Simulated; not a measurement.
# Cd2Ge2Li4S8, a composed functional: a self-consistent calculation at fixed positions

Program: an electronic-structure code (development build), plane waves with its own PAW datasets. The cell matches entry 4302973 of the Crystallography Open Database, at 1.028 times its volume per atom.

## Input

Lengths are in Å, energies in eV and positions fractional. Keys for the starting density, mixing and convergence are left out.

```yaml
crystal:
  lattice:
    - [7.809695, 0.0, 0.0]
    - [0.0, 6.913802, 0.0]
    - [0.0, 0.0, 6.428308]
  atoms:
    - { symbol: Cd, position: [0.0, 0.85255, 0.37172] }
    - { symbol: Cd, position: [0.5, 0.14745, 0.87172] }
    - { symbol: Ge, position: [0.5, 0.82613, 0.37507] }
    - { symbol: Ge, position: [0.0, 0.17387, 0.87507] }
    - { symbol: Li, position: [0.7546, 0.6689, 0.877] }
    - { symbol: Li, position: [0.7454, 0.3311, 0.377] }
    - { symbol: Li, position: [0.2454, 0.6689, 0.877] }
    - { symbol: Li, position: [0.2546, 0.3311, 0.377] }
    - { symbol: S, position: [0.0, 0.86589, 0.77174] }
    - { symbol: S, position: [0.5, 0.13411, 0.27174] }
    - { symbol: S, position: [0.72929, 0.66872, 0.25376] }
    - { symbol: S, position: [0.77071, 0.33128, 0.75376] }
    - { symbol: S, position: [0.27071, 0.66872, 0.25376] }
    - { symbol: S, position: [0.22929, 0.33128, 0.75376] }
    - { symbol: S, position: [0.5, 0.80719, 0.72108] }
    - { symbol: S, position: [0.0, 0.19281, 0.22108] }
kpoints:
  mp_grid: { grid: [3, 3, 3], shift: [0.5, 0.5, 0.0] }
magnetization:
  spin_polarized: false
scf:
  occupations: { method: gaussian, width: 0.0199 }
  lower_state_search: "off"
hamiltonian:
  pseudopotentials: { kind: paw }
  xc: { exchange: { rpbe: 0.11, pbe: 0.89 }, correlation: lda }
basis:
  ecutwfc: 420
```

## Result

- Free energy: -33481.2800 eV per cell, -2092.5800 eV per atom (its zero depends on the PAW datasets)
- Energy extrapolated to zero smearing: -33481.2800 eV per cell
- Valence electrons: 128
- k-points at the start of the run: 8
- Spin: not polarised

Electrons near each atom are the smooth valence density's integral over a sphere (radii in Å: Cd 1.40, Ge 1.40, Li 1.40, S 1.32). The spheres may overlap, only waves up to 11 Å⁻¹ are summed, and the values aren't ionic charges.

| Atom | Electrons |
|---|---|
| Cd 1 | 18.70 |
| Cd 2 | 18.70 |
| Ge 3 | 13.31 |
| Ge 4 | 13.31 |
| Li 5 | 2.83 |
| Li 6 | 2.83 |
| Li 7 | 2.83 |
| Li 8 | 2.83 |
| S 9 | 5.44 |
| S 10 | 5.44 |
| S 11 | 5.43 |
| S 12 | 5.43 |
| S 13 | 5.43 |
| S 14 | 5.43 |
| S 15 | 5.46 |
| S 16 | 5.46 |

Long-wave Fourier components of the smooth valence density, as its integral over the cell times exp(-iG·r), in electrons:

| h k l | d, Å | Re | Im |
|---|---|---|---|
| 0 1 0 | 6.914 | 29.0 | 0.00 |
| 1 1 0 | 5.177 | 0.00 | 2.59 |
| 1 -1 0 | 5.177 | 0.00 | -2.59 |
| 1 0 1 | 4.963 | -3.66 | -5.17 |
| 1 0 -1 | 4.963 | -3.66 | 5.17 |
| 0 1 1 | 4.708 | 28.8 | -28.2 |
| 0 1 -1 | 4.708 | -28.8 | -28.2 |
| 1 1 1 | 4.032 | -4.79 | -5.15 |
| 1 1 -1 | 4.032 | -4.79 | 5.15 |
| 1 -1 1 | 4.032 | -4.79 | -5.15 |
| 1 -1 -1 | 4.032 | -4.79 | 5.15 |
| 2 0 0 | 3.905 | 44.3 | 0.00 |
| 0 2 0 | 3.457 | -36.9 | 0.00 |
| 2 1 0 | 3.400 | 43.5 | 0.00 |

This state isn't known to be the ground state.
